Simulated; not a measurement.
# O6V2In2, r2SCAN +U: a self-consistent calculation at fixed positions

Program: an electronic-structure code (development build), plane waves with its own PAW datasets. The cell is a known structure type with other elements put in, at an estimated volume. It was generated, and needn't be a real material.

## Input

Lengths are in Å, energies in eV and positions fractional. Keys for the starting density, mixing and convergence are left out.

```yaml
crystal:
  lattice:
    - [1.638805, 2.838489, 0.0]
    - [-1.638805, 2.838489, 0.0]
    - [0.0, 0.0, 11.921192]
  atoms:
    - { symbol: O, position: [0.3333, 0.3334, 0.0861] }
    - { symbol: O, position: [0.6666, 0.6667, 0.5861] }
    - { symbol: O, position: [0.3333, 0.3334, 0.4139] }
    - { symbol: O, position: [0.6667, 0.6667, 0.9139] }
    - { symbol: O, position: [0.0, 0.0, 0.25] }
    - { symbol: O, position: [0.0, 0.0, 0.75] }
    - { symbol: V, position: [0.3333, 0.3334, 0.25], spin: 2.0 }
    - { symbol: V, position: [0.6666, 0.6667, 0.75], spin: -2.0 }
    - { symbol: In, position: [0.0, 0.0, 0.0] }
    - { symbol: In, position: [0.0, 0.0, 0.5] }
kpoints:
  mp_grid: { grid: [6, 6, 2], shift: [0.0, 0.0, 0.5] }
magnetization:
  spin_polarized: true
scf:
  occupations: { method: gaussian, width: 0.0103 }
hamiltonian:
  pseudopotentials: { kind: paw }
  xc: r2scan
  hubbard:
    sites: [{ species: V, l: d, u: 2.03, j: 0.9 }]
    projectors: all-electron-ortho-atomic
basis:
  ecutwfc: 500
```

## Result

- Free energy: -20473.8611 eV per cell, -2047.3861 eV per atom (its zero depends on the PAW datasets)
- Energy extrapolated to zero smearing: -20473.8611 eV per cell
- Valence electrons: 88
- k-points at the start of the run: 36
- Spin: collinear
- Total spin moment of the cell: about 0.0 μB

Electrons near each atom are the smooth valence density's integral over a sphere (radii in Å: O 0.95, V 1.40, In 1.40). The spheres may overlap, only waves up to 11 Å⁻¹ are summed, and the values aren't ionic charges. The spin moments are the program's own, from other spheres that don't overlap.

| Atom | Electrons | Spin moment, μB |
|---|---|---|
| O 1 | 5.82 | 0.01 |
| O 2 | 5.82 | -0.01 |
| O 3 | 5.82 | 0.03 |
| O 4 | 5.82 | -0.03 |
| O 5 | 5.87 | 0.02 |
| O 6 | 5.87 | -0.02 |
| V 7 | 13.20 | 1.44 |
| V 8 | 13.20 | -1.44 |
| In 9 | 11.72 | 0.00 |
| In 10 | 11.72 | 0.00 |

Long-wave Fourier components of the smooth valence density, as the integral over the cell of the density times exp(-iG·r), in electrons:

| h k l | d, Å | Re | Im |
|---|---|---|---|
| 0 0 2 | 5.961 | -1.21 | 0.06 |
| 0 0 4 | 2.980 | 30.1 | -0.08 |
| 0 1 0 | 2.838 | 6.47 | 0.00 |
| 1 0 0 | 2.838 | 6.48 | 0.00 |
| 1 1 0 | 2.838 | 6.48 | 0.00 |
| 1 0 1 | 2.761 | -21.3 | -0.01 |
| 1 0 -1 | 2.761 | 21.3 | 0.00 |
| 0 1 1 | 2.761 | -21.3 | 0.00 |
| 0 1 -1 | 2.761 | 21.3 | -0.02 |
| 1 1 1 | 2.761 | 21.3 | 0.01 |
| 1 1 -1 | 2.761 | -21.3 | 0.01 |
| 0 1 2 | 2.563 | 8.44 | -0.05 |
| 0 1 -2 | 2.563 | 8.44 | 0.04 |
| 1 0 2 | 2.563 | 8.44 | -0.04 |

This state isn't known to be the ground state.
